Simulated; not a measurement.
# Bi2V2O8, r2SCAN +U: a self-consistent calculation at fixed positions

Program: an electronic-structure code (development build), plane waves with its own PAW datasets. The cell is disordered. It was generated, and needn't be a real material.

## Input

Lengths are in Å, energies in eV and positions fractional. Keys for the starting density, mixing and convergence are left out.

```yaml
crystal:
  lattice:
    - [4.971244, 0.501698, 0.349294]
    - [0.462254, 5.738749, -0.501162]
    - [-1.020625, -0.080765, 5.85653]
  atoms:
    - { symbol: Bi, position: [0.34164, 0.019221, 0.788874] }
    - { symbol: Bi, position: [0.139264, 0.55081, 0.751279] }
    - { symbol: V, position: [0.415991, 0.211094, 0.343192] }
    - { symbol: V, position: [0.639393, 0.683343, 0.410995] }
    - { symbol: O, position: [0.788783, 0.115106, 0.943006] }
    - { symbol: O, position: [0.789269, 0.04338, 0.624396] }
    - { symbol: O, position: [0.087132, 0.919354, 0.091538] }
    - { symbol: O, position: [0.730368, 0.832319, 0.05003] }
    - { symbol: O, position: [0.057923, 0.618323, 0.181125] }
    - { symbol: O, position: [0.704554, 0.449474, 0.916653] }
    - { symbol: O, position: [0.051418, 0.30655, 0.03968] }
    - { symbol: O, position: [0.903443, 0.280928, 0.478279] }
kpoints:
  mp_grid: { grid: [4, 3, 3], shift: [0.0, 0.0, 0.5] }
magnetization:
  spin_polarized: false
scf:
  occupations: { method: fermi_dirac }
  lower_state_search: "off"
hamiltonian:
  pseudopotentials: { kind: paw }
  xc: r2scan
  hubbard:
    projectors: all-electron-ortho-atomic
    sites:
      - { species: V, l: d, u_eff: 6.49 }
      - { species: O, l: p, u_eff: 1.76 }
basis:
  ecutwfc: 500
```

## Result

- Free energy: -35156.7748 eV per cell, -2929.7312 eV per atom (its zero depends on the PAW datasets)
- Energy extrapolated to zero smearing: -35156.6512 eV per cell
- Valence electrons: 104
- k-points at the start of the run: 19
- Spin: not polarised

Electrons near each atom are the smooth valence density's integral over a sphere (radii in Å: Bi 1.40, V 1.40, O 0.95). The spheres may overlap, only waves up to 11 Å⁻¹ are summed, and the values aren't ionic charges.

| Atom | Electrons |
|---|---|
| Bi 1 | 12.67 |
| Bi 2 | 12.57 |
| V 3 | 11.48 |
| V 4 | 11.57 |
| O 5 | 5.34 |
| O 6 | 5.42 |
| O 7 | 5.39 |
| O 8 | 5.38 |
| O 9 | 5.36 |
| O 10 | 5.35 |
| O 11 | 5.45 |
| O 12 | 5.44 |

Eigenvalues of the Hubbard occupation matrices (for one spin):

- V 3 3d: 0.03 0.03 0.04 0.69 0.96
- V 4 3d: 0.02 0.03 0.03 0.85 0.89
- O 5 2p: 0.57 0.67 0.85
- O 6 2p: 0.57 0.83 0.90
- O 7 2p: 0.63 0.69 0.90
- O 8 2p: 0.62 0.71 0.91
- O 9 2p: 0.50 0.87 0.88
- O 10 2p: 0.57 0.76 0.92
- O 11 2p: 0.65 0.71 0.86
- O 12 2p: 0.62 0.86 0.90

Long-wave Fourier components of the smooth valence density, as its integral over the cell times exp(-iG·r), in electrons:

| h k l | d, Å | Re | Im |
|---|---|---|---|
| 0 0 1 | 5.886 | 5.45 | 5.48 |
| 0 1 0 | 5.665 | 3.32 | -4.51 |
| 1 0 0 | 4.915 | 4.62 | 2.22 |
| 0 1 -1 | 4.295 | 2.42 | -1.42 |
| 1 1 0 | 4.054 | -14.8 | 0.38 |
| 1 0 -1 | 3.942 | 6.46 | -6.76 |
| 0 1 1 | 3.898 | 5.65 | 5.28 |
| 1 0 1 | 3.624 | 18.3 | 0.51 |
| 1 1 -1 | 3.581 | 3.66 | -1.92 |
| 1 -1 0 | 3.445 | -4.39 | -0.45 |
| 1 1 1 | 3.140 | 3.99 | 5.97 |
| 1 -1 -1 | 2.974 | 1.66 | 12.3 |
| 1 -1 1 | 2.972 | -10.4 | -17.6 |
| 0 0 2 | 2.943 | 1.66 | 10.2 |

A later search on this cell and these settings reached a state 8.1 meV per atom lower, so the state above isn't the ground state.
